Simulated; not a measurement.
# Y2Hg6, HSE06: a self-consistent calculation at fixed positions

Program: an electronic-structure code (development build), plane waves with its own PAW datasets. The cell is strained, with displaced atoms. It was generated, and needn't be a real material.

## Input

Lengths are in Å, energies in eV and positions fractional. Keys for the starting density, mixing and convergence are left out.

```yaml
crystal:
  lattice:
    - [3.292082, 5.688465, -0.042674]
    - [-3.283496, 5.683508, 0.031898]
    - [-0.055521, -0.004632, 4.881265]
  atoms:
    - { symbol: "Y", position: [0.316717, 0.351874, 0.266157] }
    - { symbol: "Y", position: [0.659059, 0.67839, 0.750773] }
    - { symbol: Hg, position: [0.826182, 0.845431, 0.230692] }
    - { symbol: Hg, position: [0.169859, 0.685435, 0.758759] }
    - { symbol: Hg, position: [0.33895, 0.836893, 0.241078] }
    - { symbol: Hg, position: [0.163424, 0.17616, 0.746998] }
    - { symbol: Hg, position: [0.82103, 0.32755, 0.230921] }
    - { symbol: Hg, position: [0.655108, 0.171807, 0.754664] }
kpoints:
  mp_grid: { grid: [2, 2, 3], shift: [0, 0, 0] }
magnetization:
  spin_polarized: false
scf:
  occupations: { method: fermi_dirac }
hamiltonian:
  pseudopotentials: { kind: paw }
  xc: hse06
basis:
  ecutwfc: 420
```

## Result

The hybrid ran on the mesh above. Its free energy and density were then corrected to a 3×3×4 mesh, by adding the change that a PBE run showed between the two meshes.

- Free energy: -90605.6752 eV per cell, -11325.7094 eV per atom (its zero depends on the PAW datasets)
- Valence electrons: 142
- k-points at the start of the run: 8
- Spin: not polarised

Electrons near each atom are the smooth valence density's integral over a sphere (radii in Å: Y 1.40, Hg 1.40). The spheres may overlap, only waves up to 11 Å⁻¹ are summed, and the values aren't ionic charges.

| Atom | Electrons |
|---|---|
| Y 1 | 8.80 |
| Y 2 | 8.80 |
| Hg 3 | 18.66 |
| Hg 4 | 18.66 |
| Hg 5 | 18.67 |
| Hg 6 | 18.66 |
| Hg 7 | 18.65 |
| Hg 8 | 18.67 |

Long-wave Fourier components of the smooth valence density, as its integral over the cell times exp(-iG·r), in electrons:

| h k l | d, Å | Re | Im |
|---|---|---|---|
| 1 0 0 | 5.695 | 5.76 | 0.03 |
| 0 1 0 | 5.688 | 10.9 | -0.20 |
| 1 1 0 | 5.686 | 10.7 | 0.38 |
| 0 0 1 | 4.880 | 5.20 | 0.27 |
| 1 0 -1 | 3.744 | -14.1 | 2.68 |
| 0 1 1 | 3.739 | 13.9 | 1.54 |
| 1 1 -1 | 3.707 | 14.6 | 0.65 |
| 1 1 1 | 3.700 | -11.2 | -0.55 |
| 0 1 -1 | 3.670 | -12.4 | 2.04 |
| 1 0 1 | 3.669 | 16.8 | 3.26 |
| 1 -1 0 | 3.287 | -15.7 | 1.55 |
| 2 1 0 | 3.286 | -15.8 | 0.89 |
| 1 2 0 | 3.282 | -14.9 | 1.88 |
| 2 0 0 | 2.848 | -41.1 | -2.76 |

This state isn't known to be the ground state.
